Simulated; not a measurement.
# Cs3Se2O8H, a composed functional: a self-consistent calculation at fixed positions

Program: an electronic-structure code (development build), plane waves with its own PAW datasets. The cell is a slab in vacuum. It was generated, and needn't be a real material.

## Input

Lengths are in Å, energies in eV and positions fractional. Keys for the starting density, mixing and convergence are left out.

```yaml
crystal:
  lattice:
    - [8.691464, 0.0, 0.0]
    - [-0.330821, -6.369553, 0.0]
    - [0.0, 0.0, 13.433791]
  atoms:
    - { symbol: Cs, position: [0.787246, 0.335623, 0.281898] }
    - { symbol: Cs, position: [0.297918, 0.347837, 0.116461] }
    - { symbol: Cs, position: [0.563003, 0.892635, 0.049944] }
    - { symbol: Se, position: [0.500489, 0.84288, 0.35056] }
    - { symbol: Se, position: [0.109342, 0.808965, 0.188311] }
    - { symbol: O, position: [0.098818, 0.606506, 0.282884] }
    - { symbol: O, position: [0.655136, 0.357905, 0.056908] }
    - { symbol: O, position: [0.514482, 0.061997, 0.268566] }
    - { symbol: O, position: [0.239924, 0.871276, 0.119252] }
    - { symbol: O, position: [0.944413, 0.460552, 0.028526] }
    - { symbol: O, position: [0.911923, 0.783414, 0.132865] }
    - { symbol: O, position: [0.538783, 0.660041, 0.278833] }
    - { symbol: O, position: [0.074289, 0.053548, 0.252145] }
    - { symbol: H, position: [0.955707, 0.609744, 0.091221] }
kpoints:
  mp_grid: { grid: [2, 3, 1], shift: [0.0, 0.5, 0.0] }
magnetization:
  spin_polarized: false
scf:
  occupations: { method: methfessel_paxton, width: 0.0453 }
  lower_state_search: "off"
hamiltonian:
  pseudopotentials: { kind: paw }
  xc: { exchange: r2scan, correlation: pbesol }
basis:
  ecutwfc: 500
```

## Result

- Free energy: -32616.8680 eV per cell, -2329.7763 eV per atom (its zero depends on the PAW datasets)
- Energy extrapolated to zero smearing: -32616.8667 eV per cell
- Valence electrons: 108
- k-points at the start of the run: 4
- Spin: not polarised

Electrons near each atom are the smooth valence density's integral over a sphere (radii in Å: Cs 1.40, Se 1.40, O 0.95, H 0.66). The spheres may overlap, only waves up to 11 Å⁻¹ are summed, and the values aren't ionic charges.

| Atom | Electrons |
|---|---|
| Cs 1 | 6.69 |
| Cs 2 | 6.68 |
| Cs 3 | 6.68 |
| Se 4 | 16.29 |
| Se 5 | 17.29 |
| O 6 | 5.56 |
| O 7 | 5.27 |
| O 8 | 5.60 |
| O 9 | 6.01 |
| O 10 | 5.37 |
| O 11 | 5.62 |
| O 12 | 5.85 |
| O 13 | 5.60 |
| H 14 | 0.70 |

Long-wave Fourier components of the smooth valence density, as its integral over the cell times exp(-iG·r), in electrons:

| h k l | d, Å | Re | Im |
|---|---|---|---|
| 0 0 1 | 13.434 | 26.9 | -79.1 |
| 1 0 0 | 8.680 | -3.57 | -5.94 |
| 1 0 1 | 7.290 | 2.91 | -1.70 |
| 1 0 -1 | 7.290 | 20.8 | -2.46 |
| 0 0 2 | 6.717 | -26.8 | -16.7 |
| 0 1 0 | 6.370 | 9.28 | 26.4 |
| 0 1 1 | 5.755 | 18.1 | -11.7 |
| 0 1 -1 | 5.755 | -27.9 | 10.2 |
| 1 0 2 | 5.312 | -16.2 | -10.7 |
| 1 0 -2 | 5.312 | 4.86 | 31.6 |
| 1 -1 0 | 5.267 | -23.3 | -9.77 |
| 1 1 0 | 5.013 | 1.21 | -8.71 |
| 1 -1 1 | 4.904 | -9.67 | -2.11 |
| 1 -1 -1 | 4.904 | 7.18 | -31.7 |

This state isn't known to be the ground state.
